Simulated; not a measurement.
# Mo2Rb4O8Rh, PBE: a self-consistent calculation at fixed positions

Program: an electronic-structure code (development build), plane waves with its own PAW datasets. The cell is a crystal's, with a point defect. It was generated, and needn't be a real material.

## Input

Lengths are in Å, energies in eV and positions fractional. Keys for the starting density, mixing and convergence are left out.

```yaml
crystal:
  lattice:
    - [-0.079061, 6.410652, 0.065502]
    - [6.733621, -3.286378, -0.030145]
    - [3.540593, -0.116962, -7.107958]
  atoms:
    - { symbol: Mo, position: [0.180218, 0.360675, 0.746212] }
    - { symbol: Mo, position: [0.796605, 0.650576, 0.250894] }
    - { symbol: Rb, position: [0.499644, 0.013608, 0.754864] }
    - { symbol: Rb, position: [0.463956, 0.945964, 0.262611] }
    - { symbol: O, position: [0.388981, 0.726449, 0.57917] }
    - { symbol: O, position: [0.630924, 0.328586, 0.377725] }
    - { symbol: O, position: [0.121585, 0.158286, 0.657102] }
    - { symbol: O, position: [0.925541, 0.836976, 0.36452] }
    - { symbol: Rb, position: [0.840605, 0.677264, 0.737866] }
    - { symbol: Rb, position: [0.165992, 0.327689, 0.277989] }
    - { symbol: O, position: [0.353417, 0.243135, 0.97483] }
    - { symbol: O, position: [0.023522, 0.659124, 0.077574] }
    - { symbol: O, position: [0.625608, 0.713324, 0.071897] }
    - { symbol: O, position: [0.853366, 0.25444, 0.929223] }
    - { symbol: Rh, position: [0.909227, 0.98419, 0.928784] }
kpoints:
  mp_grid: { grid: [3, 3, 3], shift: [0.0, 0.5, 0.5] }
magnetization:
  spin_polarized: false
scf:
  occupations: { method: fermi_dirac }
  lower_state_search: "off"
hamiltonian:
  pseudopotentials: { kind: paw }
  xc: pbe
basis:
  ecutwfc: 420
```

## Result

- Free energy: -33922.1714 eV per cell, -2261.4781 eV per atom (its zero depends on the PAW datasets)
- Energy extrapolated to zero smearing: -33922.0698 eV per cell
- Valence electrons: 129
- k-points at the start of the run: 14
- Spin: not polarised

Electrons near each atom are the smooth valence density's integral over a sphere (radii in Å: Mo 1.40, Rb 1.40, O 0.95, Rh 1.40). The spheres may overlap, only waves up to 11 Å⁻¹ are summed, and the values aren't ionic charges.

| Atom | Electrons |
|---|---|
| Mo 1 | 12.86 |
| Mo 2 | 13.53 |
| Rb 3 | 7.50 |
| Rb 4 | 7.55 |
| O 5 | 5.50 |
| O 6 | 5.56 |
| O 7 | 5.69 |
| O 8 | 5.63 |
| Rb 9 | 7.49 |
| Rb 10 | 7.47 |
| O 11 | 5.41 |
| O 12 | 5.52 |
| O 13 | 5.78 |
| O 14 | 5.46 |
| Rh 15 | 16.66 |

Long-wave Fourier components of the smooth valence density, as its integral over the cell times exp(-iG·r), in electrons:

| h k l | d, Å | Re | Im |
|---|---|---|---|
| 0 0 1 | 7.108 | 16.5 | 4.18 |
| 0 1 1 | 6.116 | 26.8 | 8.39 |
| 0 1 0 | 5.993 | 6.34 | 3.47 |
| 1 -1 0 | 5.681 | 24.4 | 4.16 |
| 1 0 0 | 5.622 | 16.4 | 9.08 |
| 1 -1 -1 | 5.037 | 29.1 | 1.47 |
| 1 0 1 | 4.886 | 25.9 | 17.5 |
| 1 0 -1 | 4.050 | -1.68 | 3.69 |
| 1 -1 1 | 4.012 | -9.39 | 6.21 |
| 0 1 2 | 3.916 | 24.0 | 12.1 |
| 0 1 -1 | 3.820 | -7.55 | -10.4 |
| 1 -2 -1 | 3.688 | 7.15 | -2.00 |
| 1 1 1 | 3.596 | -1.76 | 12.1 |
| 0 0 2 | 3.554 | -15.8 | 9.70 |

This state isn't known to be the ground state.
